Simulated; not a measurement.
# Pd, a composed functional: a self-consistent calculation at fixed positions

Program: an electronic-structure code (development build), plane waves with its own PAW datasets. The cell is a known structure type with other elements put in, at an estimated volume. It was generated, and needn't be a real material.

## Input

Lengths are in Å, energies in eV and positions fractional. Keys for the starting density, mixing and convergence are left out.

```yaml
crystal:
  lattice:
    - [0.0, 1.914574, 1.914574]
    - [1.914574, 0.0, 1.914574]
    - [1.914574, 1.914574, 0.0]
  atoms:
    - { symbol: Pd, position: [0.0, 0.0, 0.0] }
kpoints:
  mp_grid: { grid: [8, 8, 8], shift: [0.0, 0.0, 0.0] }
magnetization:
  spin_polarized: false
scf:
  occupations: { method: methfessel_paxton, width: 0.016 }
  lower_state_search: "off"
hamiltonian:
  pseudopotentials: { kind: paw }
  xc: { exchange: r2scan, correlation: pbesol }
basis:
  ecutwfc: 500
```

## Result

- Free energy: -6993.9892 eV per cell, -6993.9892 eV per atom (its zero depends on the PAW datasets)
- Energy extrapolated to zero smearing: -6993.9892 eV per cell
- Valence electrons: 18
- k-points at the start of the run: 29
- Spin: not polarised

Electrons near each atom are the smooth valence density's integral over a sphere (radii in Å: Pd 1.40). The spheres may overlap, only waves up to 11 Å⁻¹ are summed, and the values aren't ionic charges.

| Atom | Electrons |
|---|---|
| Pd 1 | 17.49 |

Long-wave Fourier components of the smooth valence density, as its integral over the cell times exp(-iG·r), in electrons:

| h k l | d, Å | Re | Im |
|---|---|---|---|
| 0 1 0 | 2.211 | 8.54 | 0.00 |
| 1 0 0 | 2.211 | 8.54 | 0.00 |
| 0 0 1 | 2.211 | 8.54 | 0.00 |
| 1 1 1 | 2.211 | 8.54 | 0.00 |
| 1 1 0 | 1.915 | 6.94 | 0.00 |
| 0 1 1 | 1.915 | 6.94 | 0.00 |
| 1 0 1 | 1.915 | 6.94 | 0.00 |
| 1 -1 0 | 1.354 | 3.16 | 0.00 |
| 0 1 -1 | 1.354 | 3.16 | 0.00 |
| 1 0 -1 | 1.354 | 3.16 | 0.00 |
| 1 2 1 | 1.354 | 3.16 | 0.00 |
| 2 1 1 | 1.354 | 3.16 | 0.00 |
| 1 1 2 | 1.354 | 3.16 | 0.00 |
| 0 2 1 | 1.155 | 1.71 | 0.00 |

This state isn't known to be the ground state.
